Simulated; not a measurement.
# H2Br2, PBE: a self-consistent calculation at fixed positions

Program: an electronic-structure code (development build), plane waves with its own PAW datasets. The cell matches entry 1538548 of the Crystallography Open Database, at 0.995 times its volume per atom.

## Input

Lengths are in Å, energies in eV and positions fractional. Keys for the starting density, mixing and convergence are left out.

```yaml
crystal:
  lattice:
    - [-2.71520574, 0.0, 3.05460646]
    - [0.0, -5.6041048, 0.0]
    - [2.71520574, 0.0, 3.05460646]
  atoms:
    - { symbol: H, position: [0.925, 0.821, 0.075] }
    - { symbol: H, position: [0.075, 0.321, 0.925] }
    - { symbol: Br, position: [0.75, 0.0, 0.25] }
    - { symbol: Br, position: [0.25, 0.5, 0.75] }
kpoints:
  mp_grid: { grid: [5, 3, 5], shift: [0.5, 0.0, 0.5] }
magnetization:
  spin_polarized: false
scf:
  occupations: { method: fermi_dirac }
  lower_state_search: "off"
hamiltonian:
  pseudopotentials: { kind: paw }
  xc: pbe
basis:
  ecutwfc: 420
```

## Result

- Free energy: -5598.9366 eV per cell, -1399.7341 eV per atom (its zero depends on the PAW datasets)
- Energy extrapolated to zero smearing: -5598.9366 eV per cell
- Valence electrons: 16
- k-points at the start of the run: 18
- Spin: not polarised

Electrons near each atom are the smooth valence density's integral over a sphere (radii in Å: H 0.66, Br 1.40). The spheres may overlap, only waves up to 11 Å⁻¹ are summed, and the values aren't ionic charges.

| Atom | Electrons |
|---|---|
| H 1 | 0.74 |
| H 2 | 0.74 |
| Br 3 | 6.25 |
| Br 4 | 6.25 |

Long-wave Fourier components of the smooth valence density, as its integral over the cell times exp(-iG·r), in electrons:

| h k l | d, Å | Re | Im |
|---|---|---|---|
| 0 0 1 | 4.059 | 1.29 | 0.00 |
| 1 0 0 | 4.059 | 1.29 | 0.00 |
| 0 1 1 | 3.287 | 0.55 | -6.90 |
| 0 1 -1 | 3.287 | -0.55 | 6.90 |
| 1 1 0 | 3.287 | -0.55 | 6.90 |
| 1 -1 0 | 3.287 | 0.55 | 6.90 |
| 1 0 1 | 3.055 | 6.82 | 0.00 |
| 0 2 0 | 2.802 | 4.43 | 0.95 |
| 1 0 -1 | 2.715 | -4.11 | 0.00 |
| 1 1 -1 | 2.443 | -0.53 | 0.42 |
| 1 -1 -1 | 2.443 | 0.53 | 0.42 |
| 0 2 1 | 2.306 | -0.48 | 0.49 |
| 0 2 -1 | 2.306 | -0.48 | 0.49 |
| 1 2 0 | 2.306 | -0.48 | 0.49 |

This state isn't known to be the ground state.
